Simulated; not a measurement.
# Sn4AgNi3Y4, a composed functional: a self-consistent calculation at fixed positions

Program: an electronic-structure code (development build), plane waves with its own PAW datasets. The cell is a crystal's, with a point defect. It was generated, and needn't be a real material.

## Input

Lengths are in Å, energies in eV and positions fractional. Keys for the starting density, mixing and convergence are left out.

```yaml
crystal:
  lattice:
    - [7.235812, 0.008705, 0.000272]
    - [0.005427, 4.510927, -0.007938]
    - [0.000292, -0.013697, 7.786266]
  atoms:
    - { symbol: Sn, position: [0.306728, 0.232341, 0.436705] }
    - { symbol: Sn, position: [0.167718, 0.74677, 0.90434] }
    - { symbol: Sn, position: [0.843214, 0.255874, 0.090718] }
    - { symbol: Sn, position: [0.70841, 0.722321, 0.621266] }
    - { symbol: Ag, position: [0.181149, 0.279994, 0.095696] }
    - { symbol: Ni, position: [0.301525, 0.727269, 0.609857] }
    - { symbol: Ni, position: [0.67526, 0.245053, 0.433985] }
    - { symbol: Ni, position: [0.799936, 0.784664, 0.940066] }
    - { symbol: "Y", position: [0.046884, 0.237472, 0.736433] }
    - { symbol: "Y", position: [0.525286, 0.742505, 0.19894] }
    - { symbol: "Y", position: [0.513215, 0.245475, 0.815943] }
    - { symbol: "Y", position: [0.033863, 0.75492, 0.305783] }
kpoints:
  mp_grid: { grid: [3, 4, 3], shift: [0.5, 0.0, 0.0] }
magnetization:
  spin_polarized: false
scf:
  occupations: { method: fermi_dirac }
  lower_state_search: "off"
hamiltonian:
  pseudopotentials: { kind: paw }
  xc: { exchange: { pbe: 0.58, rpw86: 0.42 }, correlation: lda }
basis:
  ecutwfc: 420
```

## Result

- Free energy: -65353.1227 eV per cell, -5446.0936 eV per atom (its zero depends on the PAW datasets)
- Energy extrapolated to zero smearing: -65353.0307 eV per cell
- Valence electrons: 173
- k-points at the start of the run: 19
- Spin: not polarised

Electrons near each atom are the smooth valence density's integral over a sphere (radii in Å: Sn 1.40, Ag 1.40, Ni 1.38, Y 1.40). The spheres may overlap, only waves up to 11 Å⁻¹ are summed, and the values aren't ionic charges.

| Atom | Electrons |
|---|---|
| Sn 1 | 12.56 |
| Sn 2 | 12.71 |
| Sn 3 | 12.64 |
| Sn 4 | 12.46 |
| Ag 5 | 18.51 |
| Ni 6 | 17.68 |
| Ni 7 | 17.49 |
| Ni 8 | 17.79 |
| Y 9 | 9.08 |
| Y 10 | 8.85 |
| Y 11 | 8.91 |
| Y 12 | 8.92 |

Long-wave Fourier components of the smooth valence density, as its integral over the cell times exp(-iG·r), in electrons:

| h k l | d, Å | Re | Im |
|---|---|---|---|
| 0 0 1 | 7.786 | 4.63 | 4.77 |
| 1 0 0 | 7.236 | 4.55 | -3.16 |
| 1 0 1 | 5.301 | 29.7 | 1.45 |
| 1 0 -1 | 5.300 | 25.8 | 6.62 |
| 0 1 0 | 4.511 | -1.86 | -0.24 |
| 0 1 -1 | 3.909 | 26.9 | 3.20 |
| 0 1 1 | 3.897 | -23.6 | 4.21 |
| 0 0 2 | 3.893 | 22.7 | -5.48 |
| 1 1 0 | 3.832 | -1.34 | 6.18 |
| 1 -1 0 | 3.824 | 3.17 | 3.90 |
| 2 0 0 | 3.618 | -42.6 | -12.5 |
| 1 1 -1 | 3.442 | -17.0 | -4.56 |
| 1 -1 1 | 3.436 | 19.0 | 10.9 |
| 1 1 1 | 3.434 | -20.9 | 2.22 |

This state isn't known to be the ground state.
